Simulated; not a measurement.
# C2Be2Br2, r2SCAN: a self-consistent calculation at fixed positions

Program: an electronic-structure code (development build), plane waves with its own PAW datasets. The cell is a known structure type with other elements put in, then strained and with its atoms displaced. It was generated, and needn't be a real material.

## Input

Lengths are in Å, energies in eV and positions fractional. Keys for the starting density, mixing and convergence are left out.

```yaml
crystal:
  lattice:
    - [3.64757, -0.001243, -0.000949]
    - [-0.001113, 3.268477, 0.001207]
    - [-0.002118, 0.003008, 8.144785]
  atoms:
    - { symbol: C, position: [0.28747, 0.255999, 0.088296] }
    - { symbol: C, position: [0.758733, 0.762306, 0.876557] }
    - { symbol: Be, position: [0.245192, 0.65773, 0.975632] }
    - { symbol: Be, position: [0.756137, 0.274596, 0.043337] }
    - { symbol: Br, position: [0.254201, 0.766674, 0.319003] }
    - { symbol: Br, position: [0.737833, 0.243824, 0.651613] }
kpoints:
  mp_grid: { grid: [5, 6, 3], shift: [0.5, 0.5, 0.0] }
magnetization:
  spin_polarized: false
scf:
  occupations: { method: fermi_dirac, width: 0.1252 }
  lower_state_search: "off"
hamiltonian:
  pseudopotentials: { kind: paw }
  xc: r2scan
basis:
  ecutwfc: 500
```

## Result

- Free energy: -6268.9700 eV per cell, -1044.8283 eV per atom (its zero depends on the PAW datasets)
- Energy extrapolated to zero smearing: -6268.8806 eV per cell
- Valence electrons: 26
- k-points at the start of the run: 45
- Spin: not polarised

Electrons near each atom are the smooth valence density's integral over a sphere (radii in Å: C 1.06, Be 1.31, Br 1.40). The spheres may overlap, only waves up to 11 Å⁻¹ are summed, and the values aren't ionic charges.

| Atom | Electrons |
|---|---|
| C 1 | 3.72 |
| C 2 | 3.38 |
| Be 3 | 2.64 |
| Be 4 | 2.28 |
| Br 5 | 5.93 |
| Br 6 | 5.89 |

Long-wave Fourier components of the smooth valence density, as its integral over the cell times exp(-iG·r), in electrons:

| h k l | d, Å | Re | Im |
|---|---|---|---|
| 0 0 1 | 8.145 | 2.82 | -0.12 |
| 0 0 2 | 4.072 | -0.97 | -0.67 |
| 1 0 0 | 3.648 | -0.87 | -0.15 |
| 1 0 -1 | 3.330 | 8.19 | -1.24 |
| 1 0 1 | 3.328 | -8.66 | -0.64 |
| 0 1 0 | 3.268 | 0.08 | -0.14 |
| 0 1 1 | 3.034 | 1.36 | 0.01 |
| 0 1 -1 | 3.033 | -2.53 | 0.07 |
| 1 0 -2 | 2.718 | -0.35 | -0.89 |
| 1 0 2 | 2.716 | 0.14 | 0.49 |
| 0 0 3 | 2.715 | 3.79 | 0.57 |
| 0 1 2 | 2.550 | -7.65 | -1.20 |
| 0 1 -2 | 2.548 | 6.76 | -1.79 |
| 1 -1 0 | 2.435 | -0.43 | -0.40 |

This state isn't known to be the ground state.
